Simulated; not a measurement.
# Sb2Ni2Sm, PBE: a self-consistent calculation at fixed positions

Program: an electronic-structure code (development build), plane waves with its own PAW datasets. The cell is a slab in vacuum. It was generated, and needn't be a real material.

## Input

Lengths are in Å, energies in eV and positions fractional. Keys for the starting density, mixing and convergence are left out.

```yaml
crystal:
  lattice:
    - [4.170435, 0.0, 0.0]
    - [2.647412, -5.335938, 0.0]
    - [0.0, 0.0, 19.87400259]
  atoms:
    - { symbol: Sb, position: [0.280066, 0.415316, 0.49164103] }
    - { symbol: Sb, position: [0.423433, 0.020003, 0.5490231] }
    - { symbol: Ni, position: [0.669314, 0.610442, 0.46808981] }
    - { symbol: Ni, position: [0.051442, 0.771447, 0.57230558] }
    - { symbol: Sm, position: [0.001918, 0.033025, 0.42769442] }
kpoints:
  mp_grid: { grid: [5, 4, 1], shift: [0.5, 0.0, 0.0] }
magnetization:
  spin_polarized: true
scf:
  occupations: { method: fermi_dirac }
hamiltonian:
  pseudopotentials: { kind: paw }
  xc: pbe
efield:
  axis: 3
  dipole_correction: true
basis:
  ecutwfc: 420
```

## Result

- Free energy: -32891.0930 eV per cell, -6578.2186 eV per atom (its zero depends on the PAW datasets)
- Energy extrapolated to zero smearing: -32890.9237 eV per cell
- Valence electrons: 82
- k-points at the start of the run: 11
- Spin: collinear
- Total spin moment of the cell: about 5.9 μB

Electrons near each atom are the smooth valence density's integral over a sphere (radii in Å: Sb 1.40, Ni 1.38, Sm 1.40). The spheres may overlap, only waves up to 11 Å⁻¹ are summed, and the values aren't ionic charges. The spin moments are the program's own, from other spheres that don't overlap.

| Atom | Electrons | Spin moment, μB |
|---|---|---|
| Sb 1 | 13.57 | -0.01 |
| Sb 2 | 13.42 | 0.00 |
| Ni 3 | 17.77 | -0.08 |
| Ni 4 | 17.54 | 0.01 |
| Sm 5 | 13.81 | 5.67 |

Long-wave Fourier components of the smooth valence density, as its integral over the cell times exp(-iG·r), in electrons:

| h k l | d, Å | Re | Im |
|---|---|---|---|
| 0 0 1 | 19.874 | -76.6 | 1.15 |
| 0 0 2 | 9.937 | 61.7 | -1.91 |
| 0 0 3 | 6.625 | -41.4 | 1.87 |
| 0 1 0 | 5.336 | 3.53 | 16.2 |
| 0 1 1 | 5.153 | -7.59 | -12.2 |
| 0 1 -1 | 5.153 | 4.19 | -17.2 |
| 0 0 4 | 4.968 | 20.2 | -0.69 |
| 0 1 2 | 4.701 | 6.86 | 5.20 |
| 0 1 -2 | 4.701 | -13.3 | 15.7 |
| 0 1 3 | 4.156 | -1.65 | 3.89 |
| 0 1 -3 | 4.156 | 21.1 | -12.8 |
| 1 1 0 | 4.010 | 0.70 | 2.64 |
| 0 0 5 | 3.975 | -2.12 | -1.72 |
| 1 1 1 | 3.931 | -7.80 | -5.88 |

This state isn't known to be the ground state. An open f shell has many self-consistent states, and a run often ends in a higher one.
